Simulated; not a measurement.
# Na4S8Sb4, r2SCAN: a self-consistent calculation at fixed positions

Program: an electronic-structure code (development build), plane waves with its own PAW datasets. The cell is a slab in vacuum. It was generated, and needn't be a real material.

## Input

Lengths are in Å, energies in eV and positions fractional. Keys for the starting density, mixing and convergence are left out.

```yaml
crystal:
  lattice:
    - [10.782222, 0.0, 0.0]
    - [-0.002767, -6.682414, 0.0]
    - [0.0, 0.0, 15.91057]
  atoms:
    - { symbol: Na, position: [0.487547, 0.322118, 0.047318] }
    - { symbol: Na, position: [0.933649, 0.977941, 0.189974] }
    - { symbol: Na, position: [0.849238, 0.464354, 0.073155] }
    - { symbol: Na, position: [0.308238, 0.146546, 0.226282] }
    - { symbol: S, position: [0.683263, 0.136541, 0.142656] }
    - { symbol: S, position: [0.138137, 0.798626, 0.266953] }
    - { symbol: S, position: [0.048753, 0.24141, 0.110423] }
    - { symbol: S, position: [0.528692, 0.943348, 0.292267] }
    - { symbol: Sb, position: [0.149056, 0.143805, 0.012053] }
    - { symbol: Sb, position: [0.557936, 0.826681, 0.189716] }
    - { symbol: Sb, position: [0.211339, 0.645085, 0.105401] }
    - { symbol: Sb, position: [0.622203, 0.316347, 0.255597] }
    - { symbol: S, position: [0.345035, 0.9322, 0.041865] }
    - { symbol: S, position: [0.766234, 0.614743, 0.229339] }
    - { symbol: S, position: [0.031316, 0.837136, 0.035994] }
    - { symbol: S, position: [0.453689, 0.480852, 0.20299] }
kpoints:
  mp_grid: { grid: [2, 3, 1], shift: [0.5, 0.0, 0.0] }
magnetization:
  spin_polarized: false
scf:
  occupations: { method: fermi_dirac, width: 0.1446 }
  lower_state_search: "off"
hamiltonian:
  pseudopotentials: { kind: paw }
  xc: r2scan
basis:
  ecutwfc: 500
```

## Result

- Free energy: -39198.5077 eV per cell, -2449.9067 eV per atom (its zero depends on the PAW datasets)
- Energy extrapolated to zero smearing: -39198.4682 eV per cell
- Valence electrons: 144
- k-points at the start of the run: 3
- Spin: not polarised

Electrons near each atom are the smooth valence density's integral over a sphere (radii in Å: Na 1.40, S 1.32, Sb 1.40). The spheres may overlap, only waves up to 11 Å⁻¹ are summed, and the values aren't ionic charges.

| Atom | Electrons |
|---|---|
| Na 1 | 8.19 |
| Na 2 | 8.31 |
| Na 3 | 8.20 |
| Na 4 | 8.19 |
| S 5 | 5.54 |
| S 6 | 5.05 |
| S 7 | 5.76 |
| S 8 | 6.15 |
| Sb 9 | 13.49 |
| Sb 10 | 13.84 |
| Sb 11 | 12.84 |
| Sb 12 | 13.30 |
| S 13 | 5.27 |
| S 14 | 5.27 |
| S 15 | 5.35 |
| S 16 | 5.53 |

Long-wave Fourier components of the smooth valence density, as the integral over the cell of the density times exp(-iG·r), in electrons:

| h k l | d, Å | Re | Im |
|---|---|---|---|
| 0 0 1 | 15.911 | 71.5 | -95.9 |
| 1 0 0 | 10.782 | -11.5 | -10.3 |
| 1 0 1 | 8.926 | 15.2 | 1.69 |
| 1 0 -1 | 8.926 | 4.19 | -37.4 |
| 0 0 2 | 7.955 | -19.4 | -59.4 |
| 0 1 0 | 6.682 | 10.9 | -7.34 |
| 1 0 2 | 6.402 | 23.2 | -26.5 |
| 1 0 -2 | 6.402 | 32.6 | -21.3 |
| 0 1 1 | 6.161 | 4.31 | -13.0 |
| 0 1 -1 | 6.161 | 2.74 | -1.47 |
| 1 -1 0 | 5.681 | 0.42 | -17.3 |
| 1 1 0 | 5.679 | 9.34 | -5.59 |
| 2 0 0 | 5.391 | 6.12 | -24.7 |
| 1 -1 1 | 5.350 | -4.59 | -1.39 |

This state isn't known to be the ground state.
